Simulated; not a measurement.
# Ga2PtLi, PBEsol: a self-consistent calculation at fixed positions

Program: an electronic-structure code (development build), plane waves with its own PAW datasets. The cell is a known structure type with other elements put in, then strained and with its atoms displaced. It was generated, and needn't be a real material.

## Input

Lengths are in Å, energies in eV and positions fractional. Keys for the starting density, mixing and convergence are left out.

```yaml
crystal:
  lattice:
    - [0.002004, 3.13145, 3.134656]
    - [3.128404, 0.007214, 3.129446]
    - [3.131369, 3.129204, 0.00425]
  atoms:
    - { symbol: Ga, position: [0.219699, 0.273539, 0.263988] }
    - { symbol: Ga, position: [0.73739, 0.735136, 0.771529] }
    - { symbol: Pt, position: [0.538907, 0.540264, 0.438827] }
    - { symbol: Li, position: [0.044358, 0.978662, 0.031631] }
kpoints:
  mp_grid: { grid: [5, 5, 5], shift: [0.5, 0.5, 0.0] }
magnetization:
  spin_polarized: false
scf:
  occupations: { method: fermi_dirac, width: 0.0639 }
  lower_state_search: "off"
hamiltonian:
  pseudopotentials: { kind: paw }
  xc: pbesol
basis:
  ecutwfc: 420
```

## Result

- Free energy: -20075.2797 eV per cell, -5018.8199 eV per atom (its zero depends on the PAW datasets)
- Energy extrapolated to zero smearing: -20075.2712 eV per cell
- Valence electrons: 47
- k-points at the start of the run: 63
- Spin: not polarised

Electrons near each atom are the smooth valence density's integral over a sphere (radii in Å: Ga 1.40, Pt 1.40, Li 1.40). The spheres may overlap, only waves up to 11 Å⁻¹ are summed, and the values aren't ionic charges.

| Atom | Electrons |
|---|---|
| Ga 1 | 12.16 |
| Ga 2 | 12.18 |
| Pt 3 | 17.09 |
| Li 4 | 2.97 |

Long-wave Fourier components of the smooth valence density, as its integral over the cell times exp(-iG·r), in electrons:

| h k l | d, Å | Re | Im |
|---|---|---|---|
| 1 1 1 | 3.618 | -9.80 | 0.72 |
| 1 0 0 | 3.615 | -9.18 | 2.65 |
| 0 0 1 | 3.611 | -9.21 | -5.25 |
| 0 1 0 | 3.607 | -12.6 | 3.53 |
| 1 1 0 | 3.130 | -6.62 | -7.66 |
| 0 1 1 | 3.129 | -5.21 | 3.93 |
| 1 0 1 | 3.127 | -5.64 | 0.24 |
| 2 1 1 | 2.215 | 23.0 | -1.56 |
| 1 1 2 | 2.213 | 23.3 | -0.52 |
| 1 0 -1 | 2.213 | 22.0 | -0.85 |
| 1 2 1 | 2.212 | 23.2 | -3.43 |
| 1 -1 0 | 2.210 | 23.3 | 1.80 |
| 0 1 -1 | 2.209 | 22.1 | -2.66 |
| 2 2 1 | 1.889 | -4.75 | 2.48 |

This state isn't known to be the ground state.
